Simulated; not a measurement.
# Rh3Ta, r2SCAN: a self-consistent calculation at fixed positions

Program: an electronic-structure code (development build), plane waves with its own PAW datasets. The cell matches entry 1537859 of the Crystallography Open Database, at 0.976 times its volume per atom.

## Input

Lengths are in Å, energies in eV and positions fractional. Keys for the starting density, mixing and convergence are left out.

```yaml
crystal:
  lattice:
    - [3.828379, 0.0, 0.0]
    - [0.0, 3.828379, 0.0]
    - [0.0, 0.0, 3.828379]
  atoms:
    - { symbol: Rh, position: [0.0, 0.5, 0.5] }
    - { symbol: Rh, position: [0.5, 0.0, 0.5] }
    - { symbol: Rh, position: [0.5, 0.5, 0.0] }
    - { symbol: Ta, position: [0.0, 0.0, 0.0] }
kpoints:
  mp_grid: { grid: [5, 5, 5], shift: [0.0, 0.0, 0.0] }
magnetization:
  spin_polarized: false
scf:
  occupations: { method: fermi_dirac }
  lower_state_search: "off"
hamiltonian:
  pseudopotentials: { kind: paw }
  xc: r2scan
basis:
  ecutwfc: 500
```

## Result

- Free energy: -29192.7020 eV per cell, -7298.1755 eV per atom (its zero depends on the PAW datasets)
- Energy extrapolated to zero smearing: -29192.6612 eV per cell
- Valence electrons: 64
- k-points at the start of the run: 10
- Spin: not polarised

Electrons near each atom are the smooth valence density's integral over a sphere (radii in Å: Rh 1.40, Ta 1.40). The spheres may overlap, only waves up to 11 Å⁻¹ are summed, and the values aren't ionic charges.

| Atom | Electrons |
|---|---|
| Rh 1 | 16.63 |
| Rh 2 | 16.63 |
| Rh 3 | 16.63 |
| Ta 4 | 11.36 |

Long-wave Fourier components of the smooth valence density, as its integral over the cell times exp(-iG·r), in electrons:

| h k l | d, Å | Re | Im |
|---|---|---|---|
| 0 0 1 | 3.828 | -4.39 | 0.00 |
| 0 1 0 | 3.828 | -4.39 | 0.00 |
| 1 0 0 | 3.828 | -4.39 | 0.00 |
| 0 1 1 | 2.707 | -4.04 | 0.00 |
| 0 1 -1 | 2.707 | -4.04 | 0.00 |
| 1 0 1 | 2.707 | -4.04 | 0.00 |
| 1 0 -1 | 2.707 | -4.04 | 0.00 |
| 1 1 0 | 2.707 | -4.04 | 0.00 |
| 1 -1 0 | 2.707 | -4.04 | 0.00 |
| 1 1 1 | 2.210 | 27.1 | 0.00 |
| 1 1 -1 | 2.210 | 27.1 | 0.00 |
| 1 -1 1 | 2.210 | 27.1 | 0.00 |
| 1 -1 -1 | 2.210 | 27.1 | 0.00 |
| 0 0 2 | 1.914 | 21.7 | 0.00 |

This state isn't known to be the ground state.
